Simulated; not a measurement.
# O6W2, a composed functional: a self-consistent calculation at fixed positions

Program: an electronic-structure code (development build), plane waves with its own PAW datasets. The cell matches entry 1521534 of the Crystallography Open Database, at 1.000 times its volume per atom.

## Input

Lengths are in Å, energies in eV and positions fractional. Keys for the starting density, mixing and convergence are left out.

```yaml
crystal:
  lattice:
    - [5.558, 0.0, 0.0]
    - [0.0, 5.558, 0.0]
    - [0.0, 0.0, 3.745]
  atoms:
    - { symbol: O, position: [0.25, 0.25, 0.478] }
    - { symbol: O, position: [0.75, 0.75, 0.522] }
    - { symbol: W, position: [0.25, 0.25, 0.9271] }
    - { symbol: W, position: [0.75, 0.75, 0.0729] }
    - { symbol: O, position: [0.0, 0.0, 0.0] }
    - { symbol: O, position: [0.5, 0.0, 0.0] }
    - { symbol: O, position: [0.5, 0.5, 0.0] }
    - { symbol: O, position: [0.0, 0.5, 0.0] }
kpoints:
  mp_grid: { grid: [2, 2, 3], shift: [0, 0, 0] }
magnetization:
  spin_polarized: false
scf:
  occupations: { method: gaussian, width: 0.0169 }
hamiltonian:
  pseudopotentials: { kind: paw }
  xc: { exchange: pbe, correlation: pbe, exx: { coeff: 0.213 } }
basis:
  ecutwfc: 420
```

## Result

The hybrid ran on the mesh above. Its free energy and density were then corrected to a 3×3×5 mesh, by adding the change that a PBE run showed between the two meshes.

- Free energy: -24171.4260 eV per cell, -3021.4282 eV per atom (its zero depends on the PAW datasets)
- Valence electrons: 64
- k-points at the start of the run: 6
- Spin: not polarised

Electrons near each atom are the smooth valence density's integral over a sphere (radii in Å: O 0.95, W 1.40). The spheres may overlap, only waves up to 11 Å⁻¹ are summed, and the values aren't ionic charges.

| Atom | Electrons |
|---|---|
| O 1 | 5.95 |
| O 2 | 5.95 |
| W 3 | 13.36 |
| W 4 | 13.36 |
| O 5 | 5.74 |
| O 6 | 5.74 |
| O 7 | 5.74 |
| O 8 | 5.74 |

Long-wave Fourier components of the smooth valence density, as its integral over the cell times exp(-iG·r), in electrons:

| h k l | d, Å | Re | Im |
|---|---|---|---|
| 1 1 0 | 3.930 | -27.9 | 0.00 |
| 1 -1 0 | 3.930 | 27.9 | 0.00 |
| 0 0 1 | 3.745 | 25.6 | 0.00 |
| 0 1 1 | 3.106 | 5.26 | 0.00 |
| 0 1 -1 | 3.106 | -5.26 | 0.00 |
| 1 0 1 | 3.106 | 5.26 | 0.00 |
| 1 0 -1 | 3.106 | -5.26 | 0.00 |
| 0 2 0 | 2.779 | -4.30 | 0.00 |
| 2 0 0 | 2.779 | -4.30 | 0.00 |
| 1 1 1 | 2.711 | -2.86 | 0.00 |
| 1 1 -1 | 2.711 | -2.86 | 0.00 |
| 1 -1 1 | 2.711 | 2.86 | 0.00 |
| 1 -1 -1 | 2.711 | 2.86 | 0.00 |
| 0 2 1 | 2.232 | 12.3 | 0.00 |

This state isn't known to be the ground state.
